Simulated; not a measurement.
# Tb2Br2C2, r2SCAN: a self-consistent calculation at fixed positions

Program: an electronic-structure code (development build), plane waves with its own PAW datasets. The cell is a known structure type with other elements put in, at an estimated volume. It was generated, and needn't be a real material.

## Input

Lengths are in Å, energies in eV and positions fractional. Keys for the starting density, mixing and convergence are left out.

```yaml
crystal:
  lattice:
    - [4.251583, 0.0, 0.0]
    - [0.0, 4.251583, 0.0]
    - [0.0, 0.0, 7.017753]
  atoms:
    - { symbol: Tb, position: [0.25, 0.25, 0.1911] }
    - { symbol: Tb, position: [0.75, 0.75, 0.8089] }
    - { symbol: Br, position: [0.25, 0.25, 0.6497] }
    - { symbol: Br, position: [0.75, 0.75, 0.3503] }
    - { symbol: C, position: [0.75, 0.25, 0.0] }
    - { symbol: C, position: [0.25, 0.75, 0.0] }
kpoints:
  mp_grid: { grid: [4, 4, 3], shift: [0.5, 0.5, 0.5] }
magnetization:
  spin_polarized: false
scf:
  occupations: { method: methfessel_paxton, width: 0.1958 }
hamiltonian:
  pseudopotentials: { kind: paw }
  xc: r2scan
basis:
  ecutwfc: 500
```

## Result

- Free energy: -25992.8154 eV per cell, -4332.1359 eV per atom (its zero depends on the PAW datasets)
- Energy extrapolated to zero smearing: -25992.8139 eV per cell
- Valence electrons: 60
- k-points at the start of the run: 24 (the crystal's symmetry wasn't imposed)
- Spin: not polarised

Electrons near each atom are the smooth valence density's integral over a sphere (radii in Å: Tb 1.40, Br 1.40, C 1.06). The spheres may overlap, only waves up to 11 Å⁻¹ are summed, and the values aren't ionic charges.

| Atom | Electrons |
|---|---|
| Tb 1 | 16.76 |
| Tb 2 | 16.76 |
| Br 3 | 6.13 |
| Br 4 | 6.13 |
| C 5 | 3.38 |
| C 6 | 3.38 |

Long-wave Fourier components of the smooth valence density, as its integral over the cell times exp(-iG·r), in electrons:

| h k l | d, Å | Re | Im |
|---|---|---|---|
| 0 0 1 | 7.018 | 12.6 | 0.00 |
| 0 1 1 | 3.636 | -18.2 | 0.00 |
| 0 1 -1 | 3.636 | 18.2 | 0.00 |
| 1 0 1 | 3.636 | -18.2 | 0.00 |
| 1 0 -1 | 3.636 | 18.2 | 0.00 |
| 0 0 2 | 3.509 | -15.6 | 0.00 |
| 1 1 0 | 3.006 | -24.2 | 0.00 |
| 1 -1 0 | 3.006 | 24.2 | 0.00 |
| 1 1 1 | 2.763 | -0.75 | 0.00 |
| 1 1 -1 | 2.763 | -0.69 | 0.00 |
| 1 -1 1 | 2.763 | 0.72 | 0.00 |
| 1 -1 -1 | 2.763 | 0.72 | 0.00 |
| 0 1 2 | 2.706 | -18.8 | 0.00 |
| 0 1 -2 | 2.706 | 18.8 | 0.00 |

This state isn't known to be the ground state.
